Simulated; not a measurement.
# CrAg2S4Ba, r2SCAN: a self-consistent calculation at fixed positions

Program: an electronic-structure code (development build), plane waves with its own PAW datasets. The cell is a known structure type with other elements put in, then strained and with its atoms displaced. It was generated, and needn't be a real material.

## Input

Lengths are in Å, energies in eV and positions fractional. Keys for the starting density, mixing and convergence are left out.

```yaml
crystal:
  lattice:
    - [-3.400218, 3.351142, 3.986439]
    - [3.363965, -3.420004, 4.014212]
    - [3.39117, 3.410956, -4.045088]
  atoms:
    - { symbol: Cr, position: [0.48775, 0.502131, 0.987752], spin: -0.26 }
    - { symbol: Ag, position: [0.723289, 0.245153, 0.465519] }
    - { symbol: Ag, position: [0.23113, 0.757817, 0.508029] }
    - { symbol: S, position: [0.514114, 0.544425, 0.362144] }
    - { symbol: S, position: [0.488962, 0.894438, 0.029333] }
    - { symbol: S, position: [0.181085, 0.185915, 0.645863] }
    - { symbol: S, position: [0.846712, 0.483501, 0.015471] }
    - { symbol: Ba, position: [0.001293, 0.010568, 0.03178] }
kpoints:
  mp_grid: { grid: [4, 4, 4], shift: [0.0, 0.0, 0.0] }
magnetization:
  spin_polarized: true
scf:
  occupations: { method: fermi_dirac }
hamiltonian:
  pseudopotentials: { kind: paw }
  xc: r2scan
basis:
  ecutwfc: 500
```

## Result

- Free energy: -28184.9859 eV per cell, -3523.1232 eV per atom (its zero depends on the PAW datasets)
- Energy extrapolated to zero smearing: -28184.9787 eV per cell
- Valence electrons: 86
- k-points at the start of the run: 36
- Spin: collinear
- Total spin moment of the cell: about -2.0 μB

Electrons near each atom are the smooth valence density's integral over a sphere (radii in Å: Cr 1.40, Ag 1.40, S 1.32, Ba 1.40). The spheres may overlap, only waves up to 11 Å⁻¹ are summed, and the values aren't ionic charges. The spin moments are the program's own, from other spheres that don't overlap.

| Atom | Electrons | Spin moment, μB |
|---|---|---|
| Cr 1 | 13.99 | -1.70 |
| Ag 2 | 18.12 | 0.02 |
| Ag 3 | 18.03 | 0.01 |
| S 4 | 5.43 | 0.04 |
| S 5 | 5.53 | 0.03 |
| S 6 | 5.64 | 0.03 |
| S 7 | 5.44 | 0.03 |
| Ba 8 | 7.34 | -0.01 |

Long-wave Fourier components of the smooth valence density, as its integral over the cell times exp(-iG·r), in electrons:

| h k l | d, Å | Re | Im |
|---|---|---|---|
| 0 1 -1 | 5.208 | -6.34 | 1.12 |
| 1 0 -1 | 5.184 | -13.1 | 1.15 |
| 0 1 0 | 5.138 | -7.66 | -0.87 |
| 1 0 0 | 5.120 | -10.8 | -1.37 |
| 1 -1 0 | 4.785 | -11.6 | -3.34 |
| 0 0 1 | 4.772 | -10.6 | -4.10 |
| 1 1 -1 | 4.000 | -19.5 | -0.18 |
| 1 -1 1 | 3.381 | 32.2 | 7.14 |
| 1 -1 -1 | 3.377 | 31.8 | 1.12 |
| 1 1 -2 | 3.094 | 37.1 | -9.36 |
| 0 2 -1 | 3.078 | 40.5 | 5.77 |
| 2 0 -1 | 3.060 | 37.3 | 14.9 |
| 1 1 0 | 3.038 | 35.4 | -3.35 |
| 0 1 -2 | 2.844 | -9.47 | 8.57 |

This state isn't known to be the ground state.
